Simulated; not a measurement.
# BiSb, r2SCAN: a self-consistent calculation at fixed positions

Program: an electronic-structure code (development build), plane waves with its own PAW datasets. The cell is a known structure type with other elements put in, at an estimated volume. It was generated, and needn't be a real material.

## Input

Lengths are in Å, energies in eV and positions fractional. Keys for the starting density, mixing and convergence are left out.

```yaml
crystal:
  lattice:
    - [0.0, 3.200057, 3.200057]
    - [3.200057, 0.0, 3.200057]
    - [3.200057, 3.200057, 0.0]
  atoms:
    - { symbol: Bi, position: [0.0, 0.0, 0.0] }
    - { symbol: Sb, position: [0.5, 0.5, 0.5] }
kpoints:
  mp_grid: { grid: [5, 5, 5], shift: [0.0, 0.0, 0.0] }
magnetization:
  spin_polarized: false
scf:
  occupations: { method: cold, width: 0.0466 }
  lower_state_search: "off"
hamiltonian:
  pseudopotentials: { kind: paw }
  xc: r2scan
basis:
  ecutwfc: 500
```

## Result

- Free energy: -18910.0573 eV per cell, -9455.0287 eV per atom (its zero depends on the PAW datasets)
- Energy extrapolated to zero smearing: -18910.0575 eV per cell
- Valence electrons: 30
- k-points at the start of the run: 10
- Spin: not polarised

Electrons near each atom are the smooth valence density's integral over a sphere (radii in Å: Bi 1.40, Sb 1.40). The spheres may overlap, only waves up to 11 Å⁻¹ are summed, and the values aren't ionic charges.

| Atom | Electrons |
|---|---|
| Bi 1 | 12.72 |
| Sb 2 | 13.03 |

Long-wave Fourier components of the smooth valence density, as its integral over the cell times exp(-iG·r), in electrons:

| h k l | d, Å | Re | Im |
|---|---|---|---|
| 0 1 0 | 3.695 | -0.80 | 0.00 |
| 1 0 0 | 3.695 | -0.80 | 0.00 |
| 0 0 1 | 3.695 | -0.80 | 0.00 |
| 1 1 1 | 3.695 | -0.80 | 0.00 |
| 0 1 1 | 3.200 | 17.7 | 0.00 |
| 1 0 1 | 3.200 | 17.7 | 0.00 |
| 1 1 0 | 3.200 | 17.7 | 0.00 |
| 0 1 -1 | 2.263 | 12.1 | 0.00 |
| 1 0 -1 | 2.263 | 12.1 | 0.00 |
| 1 -1 0 | 2.263 | 12.1 | 0.00 |
| 1 1 2 | 2.263 | 12.1 | 0.00 |
| 1 2 1 | 2.263 | 12.1 | 0.00 |
| 2 1 1 | 2.263 | 12.1 | 0.00 |
| 1 1 -1 | 1.930 | -1.47 | 0.00 |

This state isn't known to be the ground state.
